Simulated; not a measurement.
# Co2O6BaLa, r2SCAN +U: a self-consistent calculation at fixed positions

Program: an electronic-structure code (development build), plane waves with its own PAW datasets. The cell is disordered. It was generated, and needn't be a real material.

## Input

Lengths are in Å, energies in eV and positions fractional. Keys for the starting density, mixing and convergence are left out.

```yaml
crystal:
  lattice:
    - [5.099643, -0.067439, -1.130505]
    - [0.582036, 5.081624, -0.373972]
    - [-1.273942, -0.52824, 4.996885]
  atoms:
    - { symbol: Co, position: [0.322752, 0.983156, 0.076094] }
    - { symbol: Co, position: [0.728004, 0.8472, 0.765235] }
    - { symbol: O, position: [0.083554, 0.314154, 0.025513] }
    - { symbol: O, position: [0.095471, 0.675145, 0.016405] }
    - { symbol: O, position: [0.856152, 0.47264, 0.771022] }
    - { symbol: O, position: [0.280863, 0.386996, 0.479963] }
    - { symbol: Ba, position: [0.597626, 0.482021, 0.229745] }
    - { symbol: La, position: [0.065655, 0.972671, 0.455217] }
    - { symbol: O, position: [0.608945, 0.123467, 0.503228] }
    - { symbol: O, position: [0.748624, 0.234419, 0.85134] }
kpoints:
  mp_grid: { grid: [4, 4, 4], shift: [0.5, 0.5, 0.0] }
magnetization:
  spin_polarized: false
scf:
  occupations: { method: fermi_dirac, width: 0.0245 }
  lower_state_search: "off"
hamiltonian:
  pseudopotentials: { kind: paw }
  xc: r2scan
  hubbard: { projectors: atomic, sites: [{ species: Co, l: d, u_eff: 4.99 }] }
basis:
  ecutwfc: 500
```

## Result

- Free energy: -25878.8978 eV per cell, -2587.8898 eV per atom (its zero depends on the PAW datasets)
- Energy extrapolated to zero smearing: -25878.8913 eV per cell
- Valence electrons: 91
- k-points at the start of the run: 32
- Spin: not polarised

Electrons near each atom are the smooth valence density's integral over a sphere (radii in Å: Co 1.39, O 0.95, Ba 1.40, La 1.40). The spheres may overlap, only waves up to 11 Å⁻¹ are summed, and the values aren't ionic charges.

| Atom | Electrons |
|---|---|
| Co 1 | 16.97 |
| Co 2 | 17.14 |
| O 3 | 5.65 |
| O 4 | 5.72 |
| O 5 | 5.73 |
| O 6 | 5.53 |
| Ba 7 | 7.58 |
| La 8 | 8.26 |
| O 9 | 5.71 |
| O 10 | 5.71 |

Eigenvalues of the Hubbard occupation matrices (for one spin):

- Co 1 3d: 0.34 0.90 0.92 0.96 0.98
- Co 2 3d: 0.31 0.87 0.95 0.97 0.97

Long-wave Fourier components of the smooth valence density, as its integral over the cell times exp(-iG·r), in electrons:

| h k l | d, Å | Re | Im |
|---|---|---|---|
| 0 1 0 | 5.024 | 14.7 | 0.81 |
| 1 0 0 | 4.670 | -0.46 | 3.75 |
| 0 0 1 | 4.572 | 12.3 | 7.40 |
| 1 0 -1 | 4.350 | 29.1 | -13.3 |
| 0 1 -1 | 3.703 | 10.1 | 3.61 |
| 1 1 -1 | 3.639 | 3.07 | -4.28 |
| 1 1 0 | 3.470 | -11.7 | -2.43 |
| 1 -1 0 | 3.373 | -2.64 | -5.35 |
| 0 1 1 | 3.131 | -2.53 | 5.90 |
| 1 -1 -1 | 3.023 | -0.39 | -9.46 |
| 1 0 1 | 2.726 | -20.2 | -3.36 |
| 2 0 -1 | 2.586 | -5.51 | 18.6 |
| 1 0 -2 | 2.535 | 16.9 | -32.7 |
| 0 2 0 | 2.512 | 8.07 | 14.9 |

This state isn't known to be the ground state.
